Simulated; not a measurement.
# EuAs, HSE06: a self-consistent calculation at fixed positions

Program: an electronic-structure code (development build), plane waves with its own PAW datasets. The cell is a known structure type with other elements put in, at an estimated volume. It was generated, and needn't be a real material.

## Input

Lengths are in Å, energies in eV and positions fractional. Keys for the starting density, mixing and convergence are left out.

```yaml
crystal:
  lattice:
    - [0.0, 2.98485, 2.98485]
    - [2.98485, 0.0, 2.98485]
    - [2.98485, 2.98485, 0.0]
  atoms:
    - { symbol: Eu, position: [0.0, 0.0, 0.0] }
    - { symbol: As, position: [0.5, 0.5, 0.5] }
kpoints:
  mp_grid: { grid: [3, 3, 3], shift: [0, 0, 0] }
magnetization:
  spin_polarized: false
scf:
  occupations: { method: gaussian, width: 0.0104 }
hamiltonian:
  pseudopotentials: { kind: paw }
  xc: hse06
basis:
  ecutwfc: 420
```

## Result

The hybrid ran on the mesh above. Its free energy and density were then corrected to a 5×5×5 mesh, by adding the change that a PBE run showed between the two meshes.

- Free energy: -13621.0508 eV per cell, -6810.5254 eV per atom (its zero depends on the PAW datasets)
- Valence electrons: 32
- Spin: not polarised

Electrons near each atom are the smooth valence density's integral over a sphere (radii in Å: Eu 1.40, As 1.40). The spheres may overlap, only waves up to 11 Å⁻¹ are summed, and the values aren't ionic charges.

| Atom | Electrons |
|---|---|
| Eu 1 | 14.53 |
| As 2 | 14.26 |

Long-wave Fourier components of the smooth valence density, as the integral over the cell of the density times exp(-iG·r), in electrons:

| h k l | d, Å | Re | Im |
|---|---|---|---|
| 0 0 1 | 3.447 | -0.45 | 0.00 |
| 0 1 0 | 3.447 | -0.45 | 0.00 |
| 1 0 0 | 3.447 | -0.45 | 0.00 |
| 1 1 1 | 3.447 | -0.45 | 0.00 |
| 0 1 1 | 2.985 | 19.5 | 0.00 |
| 1 0 1 | 2.985 | 19.5 | 0.00 |
| 1 1 0 | 2.985 | 19.5 | 0.00 |
| 0 1 -1 | 2.111 | 13.8 | 0.00 |
| 1 0 -1 | 2.111 | 13.8 | 0.00 |
| 1 1 2 | 2.111 | 13.8 | 0.00 |
| 1 2 1 | 2.111 | 13.8 | 0.00 |
| 1 -1 0 | 2.111 | 13.8 | 0.00 |
| 2 1 1 | 2.111 | 13.8 | 0.00 |
| 0 1 2 | 1.800 | -1.44 | 0.00 |

This state isn't known to be the ground state. Spin polarisation was switched off, and a magnetic state may lie much lower.
